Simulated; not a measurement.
# AuNiF6, r2SCAN: a self-consistent calculation at fixed positions

Program: an electronic-structure code (development build), plane waves with its own PAW datasets. The cell is disordered. It was generated, and needn't be a real material.

## Input

Lengths are in Å, energies in eV and positions fractional. Keys for the starting density, mixing and convergence are left out.

```yaml
crystal:
  lattice:
    - [5.022375, 0.582607, -0.136211]
    - [0.437498, 4.633387, -0.775502]
    - [-0.659998, 0.337164, 4.30774]
  atoms:
    - { symbol: Au, position: [0.499028, 0.452417, 0.673962] }
    - { symbol: Ni, position: [0.413854, 0.015393, 0.110215] }
    - { symbol: F, position: [0.694002, 0.904115, 0.623964] }
    - { symbol: F, position: [0.907377, 0.104598, 0.997986] }
    - { symbol: F, position: [0.992374, 0.910757, 0.392722] }
    - { symbol: F, position: [0.8532, 0.707903, 0.006272] }
    - { symbol: F, position: [0.237603, 0.569859, 0.137975] }
    - { symbol: F, position: [0.029486, 0.361254, 0.748764] }
kpoints:
  mp_grid: { grid: [4, 4, 4], shift: [0.0, 0.5, 0.5] }
magnetization:
  spin_polarized: false
scf:
  occupations: { method: methfessel_paxton, width: 0.0114 }
  lower_state_search: "off"
hamiltonian:
  pseudopotentials: { kind: paw }
  xc: r2scan
basis:
  ecutwfc: 500
```

## Result

- Free energy: -23846.2202 eV per cell, -2980.7775 eV per atom (its zero depends on the PAW datasets)
- Energy extrapolated to zero smearing: -23846.2202 eV per cell
- Valence electrons: 79
- k-points at the start of the run: 32
- Spin: not polarised

Electrons near each atom are the smooth valence density's integral over a sphere (radii in Å: Au 1.40, Ni 1.38, F 0.96). The spheres may overlap, only waves up to 11 Å⁻¹ are summed, and the values aren't ionic charges.

| Atom | Electrons |
|---|---|
| Au 1 | 17.40 |
| Ni 2 | 16.58 |
| F 3 | 6.54 |
| F 4 | 6.49 |
| F 5 | 6.47 |
| F 6 | 6.49 |
| F 7 | 6.56 |
| F 8 | 6.51 |

Long-wave Fourier components of the smooth valence density, as its integral over the cell times exp(-iG·r), in electrons:

| h k l | d, Å | Re | Im |
|---|---|---|---|
| 1 0 0 | 4.889 | -8.88 | -0.92 |
| 0 1 0 | 4.603 | 5.01 | 0.99 |
| 0 0 1 | 4.299 | 11.9 | 5.07 |
| 1 1 0 | 3.738 | -2.24 | 8.14 |
| 1 0 -1 | 3.501 | 13.4 | -2.15 |
| 0 1 -1 | 3.253 | 0.42 | 18.3 |
| 1 1 -1 | 3.093 | -13.5 | -12.5 |
| 1 -1 0 | 3.064 | 6.24 | 1.51 |
| 0 1 1 | 3.041 | 16.5 | -18.3 |
| 1 0 1 | 3.011 | -9.19 | -8.20 |
| 1 1 1 | 2.610 | -11.7 | 0.33 |
| 1 -1 -1 | 2.556 | -5.10 | -14.9 |
| 2 0 0 | 2.445 | 16.7 | 14.6 |
| 1 -1 1 | 2.439 | -20.7 | 9.66 |

This state isn't known to be the ground state.
